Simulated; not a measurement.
# LaTl2S4I, a composed functional: a self-consistent calculation at fixed positions

Program: an electronic-structure code (development build), plane waves with its own PAW datasets. The cell is a known structure type with other elements put in, at an estimated volume. It was generated, and needn't be a real material.

## Input

Lengths are in Å, energies in eV and positions fractional. Keys for the starting density, mixing and convergence are left out.

```yaml
crystal:
  lattice:
    - [4.374883, 0.0, 0.0]
    - [0.0, 4.374883, 0.0]
    - [0.0, 0.0, 10.558328]
  atoms:
    - { symbol: La, position: [0.0, 0.0, 0.0] }
    - { symbol: Tl, position: [0.5, 0.5, 0.7344] }
    - { symbol: Tl, position: [0.5, 0.5, 0.2656] }
    - { symbol: S, position: [0.5, 0.0, 0.847] }
    - { symbol: S, position: [0.0, 0.5, 0.847] }
    - { symbol: S, position: [0.5, 0.0, 0.153] }
    - { symbol: S, position: [0.0, 0.5, 0.153] }
    - { symbol: I, position: [0.0, 0.0, 0.5] }
kpoints:
  mp_grid: { grid: [4, 4, 2], shift: [0.0, 0.0, 0.0] }
magnetization:
  spin_polarized: false
scf:
  occupations: { method: fermi_dirac }
  lower_state_search: "off"
hamiltonian:
  pseudopotentials: { kind: paw }
  xc: { exchange: { slater: 0.73, pbe: 0.27 }, correlation: pbesol }
basis:
  ecutwfc: 420
```

## Result

- Free energy: -39274.7599 eV per cell, -4909.3450 eV per atom (its zero depends on the PAW datasets)
- Energy extrapolated to zero smearing: -39274.6724 eV per cell
- Valence electrons: 78
- k-points at the start of the run: 12
- Spin: not polarised

Electrons near each atom are the smooth valence density's integral over a sphere (radii in Å: La 1.40, Tl 1.40, S 1.32, I 1.40). The spheres may overlap, only waves up to 11 Å⁻¹ are summed, and the values aren't ionic charges.

| Atom | Electrons |
|---|---|
| La 1 | 8.53 |
| Tl 2 | 11.41 |
| Tl 3 | 11.41 |
| S 4 | 5.44 |
| S 5 | 5.44 |
| S 6 | 5.44 |
| S 7 | 5.44 |
| I 8 | 14.95 |

Long-wave Fourier components of the smooth valence density, as its integral over the cell times exp(-iG·r), in electrons:

| h k l | d, Å | Re | Im |
|---|---|---|---|
| 0 0 1 | 10.558 | 4.22 | 0.00 |
| 0 0 2 | 5.279 | -4.66 | 0.00 |
| 0 1 0 | 4.375 | 1.15 | 0.00 |
| 1 0 0 | 4.375 | 1.15 | 0.00 |
| 0 1 1 | 4.042 | -4.64 | 0.00 |
| 0 1 -1 | 4.042 | -4.64 | 0.00 |
| 1 0 1 | 4.042 | -4.64 | 0.00 |
| 1 0 -1 | 4.042 | -4.64 | 0.00 |
| 0 0 3 | 3.519 | -14.4 | 0.00 |
| 0 1 2 | 3.369 | 31.0 | 0.00 |
| 0 1 -2 | 3.369 | 31.0 | 0.00 |
| 1 0 2 | 3.369 | 31.0 | 0.00 |
| 1 0 -2 | 3.369 | 31.0 | 0.00 |
| 1 1 0 | 3.094 | 17.7 | 0.00 |

This state isn't known to be the ground state.
